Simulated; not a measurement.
# Al2P7, HSE06: a self-consistent calculation at fixed positions

Program: an electronic-structure code (development build), plane waves with its own PAW datasets. The system is an isolated atom, molecule or cluster in a periodic box.

## Input

Lengths are in Å, energies in eV and positions fractional. Keys for the starting density, mixing and convergence are left out.

```yaml
crystal:
  lattice:
    - [10.822296, 0.0, 0.0]
    - [0.0, 13.420462, 0.0]
    - [0.0, 0.0, 17.556137]
  atoms:
    - { symbol: Al, position: [0.594150594, 0.468933571, 0.499357185], spin: 0.1111 }
    - { symbol: P, position: [0.491268642, 0.562634234, 0.606103909], spin: 0.1111 }
    - { symbol: P, position: [0.469624072, 0.568505622, 0.689960687], spin: 0.1111 }
    - { symbol: P, position: [0.455477557, 0.590352425, 0.767227382], spin: 0.1111 }
    - { symbol: Al, position: [0.405849406, 0.670757796, 0.495006931], spin: 0.1111 }
    - { symbol: P, position: [0.507371441, 0.571464428, 0.389896532], spin: 0.1111 }
    - { symbol: P, position: [0.534726701, 0.564618066, 0.31671381], spin: 0.1111 }
    - { symbol: P, position: [0.554595096, 0.549992417, 0.232772618], spin: 0.1111 }
    - { symbol: P, position: [0.427739144, 0.329242204, 0.484665075], spin: 0.1111 }
kpoints:
  mp_grid: { grid: [1, 1, 1], shift: [0, 0, 0] }
magnetization:
  spin_polarized: true
scf:
  occupations: { method: cold, width: 0.073 }
hamiltonian:
  pseudopotentials: { kind: paw }
  xc: hse06
basis:
  ecutwfc: 420
```

## Result

- Free energy: -6317.7301 eV per cell, -701.9700 eV per atom (its zero depends on the PAW datasets)
- Valence electrons: 41
- k-points at the start of the run: 1
- Spin: collinear
- Total spin moment of the cell: about 1.0 μB

Electrons near each atom are the smooth valence density's integral over a sphere (radii in Å: Al 1.40, P 1.39). The spheres may overlap, only waves up to 11 Å⁻¹ are summed, and the values aren't ionic charges. The spin moments are the program's own, from other spheres that don't overlap.

| Atom | Electrons | Spin moment, μB |
|---|---|---|
| Al 1 | 1.80 | -0.21 |
| P 2 | 5.70 | 0.00 |
| P 3 | 7.07 | 0.00 |
| P 4 | 5.70 | 0.00 |
| Al 5 | 1.72 | 0.00 |
| P 6 | 6.07 | 0.00 |
| P 7 | 7.26 | 0.00 |
| P 8 | 5.49 | -0.01 |
| P 9 | 3.89 | 0.90 |

Long-wave Fourier components of the smooth valence density, as its integral over the cell times exp(-iG·r), in electrons:

| h k l | d, Å | Re | Im |
|---|---|---|---|
| 0 0 1 | 17.556 | -20.5 | -0.64 |
| 0 1 0 | 13.421 | -32.2 | 9.42 |
| 1 0 0 | 10.822 | -35.7 | -1.71 |
| 0 1 1 | 10.662 | 13.3 | -0.75 |
| 0 1 -1 | 10.662 | 16.0 | -2.36 |
| 1 0 1 | 9.213 | 22.0 | 2.42 |
| 1 0 -1 | 9.213 | 12.9 | 1.60 |
| 0 0 2 | 8.778 | -4.04 | 1.27 |
| 1 1 0 | 8.424 | 28.1 | -8.76 |
| 1 -1 0 | 8.424 | 28.4 | 8.31 |
| 1 1 1 | 7.595 | -15.1 | 2.63 |
| 1 1 -1 | 7.595 | -9.52 | -0.15 |
| 1 -1 1 | 7.595 | -18.3 | -4.34 |
| 1 -1 -1 | 7.595 | -7.82 | 0.82 |

This state isn't known to be the ground state.
